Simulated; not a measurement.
# Ba2As2Li2, r2SCAN: a self-consistent calculation at fixed positions

Program: an electronic-structure code (development build), plane waves with its own PAW datasets. The cell is a known structure type with other elements put in, at an estimated volume. It was generated, and needn't be a real material.

## Input

Lengths are in Å, energies in eV and positions fractional. Keys for the starting density, mixing and convergence are left out.

```yaml
crystal:
  lattice:
    - [4.72132, 0.0, 0.0]
    - [-2.36066, 4.088787, 0.0]
    - [0.0, 0.0, 8.688494]
  atoms:
    - { symbol: Ba, position: [0.0, 0.0, 0.0] }
    - { symbol: Ba, position: [0.0, 0.0, 0.5] }
    - { symbol: As, position: [0.6667, 0.3333, 0.25] }
    - { symbol: As, position: [0.3334, 0.6667, 0.75] }
    - { symbol: Li, position: [0.3333, 0.6667, 0.25] }
    - { symbol: Li, position: [0.6666, 0.3333, 0.75] }
kpoints:
  mp_grid: { grid: [5, 5, 2], shift: [0.0, 0.0, 0.5] }
magnetization:
  spin_polarized: false
scf:
  occupations: { method: cold, width: 0.0851 }
  lower_state_search: "off"
hamiltonian:
  pseudopotentials: { kind: paw }
  xc: r2scan
basis:
  ecutwfc: 500
```

## Result

- Free energy: -22075.4207 eV per cell, -3679.2368 eV per atom (its zero depends on the PAW datasets)
- Energy extrapolated to zero smearing: -22075.4207 eV per cell
- Valence electrons: 56
- k-points at the start of the run: 9
- Spin: not polarised

Electrons near each atom are the smooth valence density's integral over a sphere (radii in Å: Ba 1.40, As 1.40, Li 1.40). The spheres may overlap, only waves up to 11 Å⁻¹ are summed, and the values aren't ionic charges.

| Atom | Electrons |
|---|---|
| Ba 1 | 7.34 |
| Ba 2 | 7.34 |
| As 3 | 14.07 |
| As 4 | 14.07 |
| Li 5 | 2.63 |
| Li 6 | 2.63 |

Long-wave Fourier components of the smooth valence density, as the integral over the cell of the density times exp(-iG·r), in electrons:

| h k l | d, Å | Re | Im |
|---|---|---|---|
| 0 0 2 | 4.344 | -18.0 | 0.00 |
| 0 1 0 | 4.089 | -3.62 | 0.00 |
| 1 0 0 | 4.089 | -3.63 | 0.00 |
| 1 -1 0 | 4.089 | -3.63 | 0.00 |
| 0 1 1 | 3.700 | -16.5 | 0.00 |
| 0 1 -1 | 3.700 | 16.5 | 0.00 |
| 1 0 1 | 3.700 | 16.5 | -0.01 |
| 1 0 -1 | 3.700 | -16.5 | 0.01 |
| 1 -1 1 | 3.700 | -16.5 | 0.01 |
| 1 -1 -1 | 3.700 | 16.5 | -0.01 |
| 0 1 2 | 2.977 | 18.6 | 0.00 |
| 0 1 -2 | 2.977 | 18.6 | 0.00 |
| 1 0 2 | 2.977 | 18.6 | 0.00 |
| 1 0 -2 | 2.977 | 18.6 | 0.00 |

This state isn't known to be the ground state.
